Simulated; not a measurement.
# Au5AgGe2Yb2, r2SCAN: a self-consistent calculation at fixed positions

Program: an electronic-structure code (development build), plane waves with its own PAW datasets. The cell is a crystal's, with a point defect. It was generated, and needn't be a real material.

## Input

Lengths are in Å, energies in eV and positions fractional. Keys for the starting density, mixing and convergence are left out.

```yaml
crystal:
  lattice:
    - [6.29782, -0.150558, -0.151735]
    - [-0.150558, 6.172779, -0.017097]
    - [-0.133431, -0.015035, 5.412653]
  atoms:
    - { symbol: Au, position: [0.998742, 0.503503, 0.500302] }
    - { symbol: Ag, position: [0.99943, 0.000647, 0.499509] }
    - { symbol: Au, position: [0.500805, 0.010468, 0.502814] }
    - { symbol: Au, position: [0.499497, 0.500597, 0.501989] }
    - { symbol: Au, position: [0.246745, 0.252897, 0.825269] }
    - { symbol: Au, position: [0.759044, 0.753367, 0.181195] }
    - { symbol: Ge, position: [0.242174, 0.245626, 0.279108] }
    - { symbol: Ge, position: [0.742758, 0.746744, 0.735988] }
    - { symbol: Yb, position: [0.247819, 0.749546, 0.003849] }
    - { symbol: Yb, position: [0.756233, 0.254904, 0.999184] }
kpoints:
  mp_grid: { grid: [3, 3, 4], shift: [0.5, 0.0, 0.5] }
magnetization:
  spin_polarized: false
scf:
  occupations: { method: fermi_dirac }
  lower_state_search: standard
hamiltonian:
  pseudopotentials: { kind: paw }
  xc: r2scan
basis:
  ecutwfc: 500
```

## Result

- Free energy: -109643.1763 eV per cell, -10964.3176 eV per atom (its zero depends on the PAW datasets)
- Energy extrapolated to zero smearing: -109643.0284 eV per cell
- Valence electrons: 190
- k-points at the start of the run: 18
- Spin: not polarised

Electrons near each atom are the smooth valence density's integral over a sphere (radii in Å: Au 1.40, Ag 1.40, Ge 1.40, Yb 1.40). The spheres may overlap, only waves up to 11 Å⁻¹ are summed, and the values aren't ionic charges.

| Atom | Electrons |
|---|---|
| Au 1 | 17.93 |
| Ag 2 | 18.26 |
| Au 3 | 17.93 |
| Au 4 | 18.00 |
| Au 5 | 18.00 |
| Au 6 | 18.03 |
| Ge 7 | 13.32 |
| Ge 8 | 13.29 |
| Yb 9 | 21.87 |
| Yb 10 | 21.88 |

Long-wave Fourier components of the smooth valence density, as its integral over the cell times exp(-iG·r), in electrons:

| h k l | d, Å | Re | Im |
|---|---|---|---|
| 1 0 0 | 6.287 | 2.76 | 0.19 |
| 0 1 0 | 6.167 | -0.34 | -0.73 |
| 0 0 1 | 5.408 | -12.8 | -0.06 |
| 1 -1 0 | 4.513 | 14.6 | -0.61 |
| 1 1 0 | 4.300 | -13.2 | -0.30 |
| 1 0 -1 | 4.203 | -2.50 | 2.34 |
| 0 1 -1 | 4.081 | -5.64 | 2.22 |
| 0 1 1 | 4.051 | 3.19 | 0.11 |
| 1 0 1 | 4.004 | 4.05 | -1.67 |
| 1 -1 -1 | 3.517 | -26.6 | 0.83 |
| 1 1 -1 | 3.430 | 24.8 | -0.99 |
| 1 -1 1 | 3.415 | -28.1 | 1.01 |
| 1 1 1 | 3.304 | 26.0 | -1.79 |
| 2 0 0 | 3.143 | -28.0 | 0.09 |

This state isn't known to be the ground state.
